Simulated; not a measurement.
# Ga2SnPt3Ho3, r2SCAN: a self-consistent calculation at fixed positions

Program: an electronic-structure code (development build), plane waves with its own PAW datasets. The cell is a known structure type with other elements put in, at an estimated volume. It was generated, and needn't be a real material.

## Input

Lengths are in Å, energies in eV and positions fractional. Keys for the starting density, mixing and convergence are left out.

```yaml
crystal:
  lattice:
    - [3.620948, 6.271666, 0.0]
    - [-3.620948, 6.271666, 0.0]
    - [0.0, 0.0, 4.420852]
  atoms:
    - { symbol: Ga, position: [0.3333, 0.3334, 0.0] }
    - { symbol: Ga, position: [0.6667, 0.6666, 0.0] }
    - { symbol: Sn, position: [0.0, 0.0, 0.5] }
    - { symbol: Pt, position: [0.237, 0.763, 0.0] }
    - { symbol: Pt, position: [0.763, 0.0, 0.0] }
    - { symbol: Pt, position: [0.0, 0.237, 0.0] }
    - { symbol: Ho, position: [0.567, 0.433, 0.5] }
    - { symbol: Ho, position: [0.433, 0.0, 0.5] }
    - { symbol: Ho, position: [0.0, 0.567, 0.5] }
kpoints:
  mp_grid: { grid: [3, 3, 4], shift: [0.0, 0.0, 0.5] }
magnetization:
  spin_polarized: false
scf:
  occupations: { method: fermi_dirac }
  lower_state_search: standard
hamiltonian:
  pseudopotentials: { kind: paw }
  xc: r2scan
basis:
  ecutwfc: 500
```

## Result

- Free energy: -85221.0215 eV per cell, -9469.0024 eV per atom (its zero depends on the PAW datasets)
- Energy extrapolated to zero smearing: -85220.4170 eV per cell
- Valence electrons: 157
- k-points at the start of the run: 18 (the crystal's symmetry wasn't imposed)
- Spin: not polarised

Electrons near each atom are the smooth valence density's integral over a sphere (radii in Å: Ga 1.40, Sn 1.40, Pt 1.40, Ho 1.40). The spheres may overlap, only waves up to 11 Å⁻¹ are summed, and the values aren't ionic charges.

| Atom | Electrons |
|---|---|
| Ga 1 | 12.05 |
| Ga 2 | 12.05 |
| Sn 3 | 12.39 |
| Pt 4 | 16.87 |
| Pt 5 | 16.87 |
| Pt 6 | 16.87 |
| Ho 7 | 18.82 |
| Ho 8 | 18.82 |
| Ho 9 | 18.82 |

Long-wave Fourier components of the smooth valence density, as its integral over the cell times exp(-iG·r), in electrons:

| h k l | d, Å | Re | Im |
|---|---|---|---|
| 1 1 0 | 6.272 | 3.55 | 0.00 |
| 0 1 0 | 6.272 | 3.53 | 0.00 |
| 1 0 0 | 6.272 | 3.55 | 0.00 |
| 0 0 1 | 4.421 | 3.70 | 0.00 |
| 1 2 0 | 3.621 | 1.40 | -0.36 |
| 2 1 0 | 3.621 | 1.40 | 0.36 |
| 1 -1 0 | 3.621 | 1.40 | -0.36 |
| 1 1 1 | 3.613 | 7.78 | 0.00 |
| 1 1 -1 | 3.613 | 7.76 | 0.00 |
| 0 1 1 | 3.613 | 7.75 | 0.00 |
| 0 1 -1 | 3.613 | 7.76 | 0.00 |
| 1 0 1 | 3.613 | 7.76 | 0.00 |
| 1 0 -1 | 3.613 | 7.78 | 0.00 |
| 2 2 0 | 3.136 | 20.4 | 0.00 |

This state isn't known to be the ground state.
